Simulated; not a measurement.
# Pb2Pd2O4Cl4Be2, PBEsol: a self-consistent calculation at fixed positions

Program: an electronic-structure code (development build), plane waves with its own PAW datasets. The cell is a stack of two films. It was generated, and needn't be a real material.

## Input

Lengths are in Å, energies in eV and positions fractional. Keys for the starting density, mixing and convergence are left out.

```yaml
crystal:
  lattice:
    - [5.400598, -0.121892, -0.112849]
    - [1.910532, 5.523794, -0.096003]
    - [-0.175845, -0.082529, 8.748411]
  atoms:
    - { symbol: Pb, position: [0.771412, 0.219729, 0.120684] }
    - { symbol: Pb, position: [0.257234, 0.727858, 0.116803] }
    - { symbol: Pd, position: [0.226429, 0.258603, 0.339498], spin: 1.0 }
    - { symbol: Pd, position: [0.730707, 0.755559, 0.337113], spin: 1.0 }
    - { symbol: O, position: [0.364326, 0.325548, 0.11493] }
    - { symbol: O, position: [0.377556, 0.89914, 0.336986] }
    - { symbol: O, position: [0.654321, 0.616688, 0.118088] }
    - { symbol: O, position: [0.074733, 0.596904, 0.343484] }
    - { symbol: Cl, position: [0.098206, 0.264085, 0.5505] }
    - { symbol: Cl, position: [0.063311, 0.448346, 0.926716] }
    - { symbol: Cl, position: [0.411169, 0.663665, 0.679498] }
    - { symbol: Cl, position: [0.774193, 0.035386, 0.804632] }
    - { symbol: Be, position: [0.031882, 0.969624, 0.625674] }
    - { symbol: Be, position: [0.133246, 0.737245, 0.865018] }
kpoints:
  mp_grid: { grid: [4, 3, 2], shift: [0.5, 0.5, 0.0] }
magnetization:
  spin_polarized: true
scf:
  occupations: { method: fermi_dirac }
hamiltonian:
  pseudopotentials: { kind: paw }
  xc: pbesol
basis:
  ecutwfc: 420
```

## Result

- Free energy: -43985.9634 eV per cell, -3141.8545 eV per atom (its zero depends on the PAW datasets)
- Energy extrapolated to zero smearing: -43985.8848 eV per cell
- Valence electrons: 120
- k-points at the start of the run: 12
- Spin: collinear, with every site's spin moment under 0.01 μB

Electrons near each atom are the smooth valence density's integral over a sphere (radii in Å: Pb 1.40, Pd 1.40, O 0.95, Cl 1.28, Be 1.31). The spheres may overlap, only waves up to 11 Å⁻¹ are summed, and the values aren't ionic charges.

| Atom | Electrons |
|---|---|
| Pb 1 | 12.09 |
| Pb 2 | 12.27 |
| Pd 3 | 17.96 |
| Pd 4 | 17.92 |
| O 5 | 5.63 |
| O 6 | 5.68 |
| O 7 | 5.64 |
| O 8 | 5.72 |
| Cl 9 | 6.61 |
| Cl 10 | 6.34 |
| Cl 11 | 6.14 |
| Cl 12 | 6.21 |
| Be 13 | 1.85 |
| Be 14 | 2.29 |

Long-wave Fourier components of the smooth valence density, as its integral over the cell times exp(-iG·r), in electrons:

| h k l | d, Å | Re | Im |
|---|---|---|---|
| 0 0 1 | 8.742 | 2.33 | -44.6 |
| 0 1 0 | 5.565 | -8.76 | 3.03 |
| 1 0 0 | 5.142 | 3.34 | -9.96 |
| 0 1 -1 | 4.738 | -9.01 | -6.66 |
| 0 1 1 | 4.651 | -2.99 | 2.55 |
| 1 1 0 | 4.526 | -15.1 | -2.44 |
| 1 0 -1 | 4.496 | 1.59 | 2.86 |
| 0 0 2 | 4.371 | -14.6 | 5.18 |
| 1 0 1 | 4.370 | -6.90 | 10.9 |
| 1 1 -1 | 4.096 | 29.4 | -9.35 |
| 1 1 1 | 3.947 | 21.5 | 27.0 |
| 0 1 -2 | 3.472 | -0.64 | -13.6 |
| 0 1 2 | 3.404 | -9.81 | -2.74 |
| 1 0 -2 | 3.385 | 4.34 | -13.4 |

This state isn't known to be the ground state.
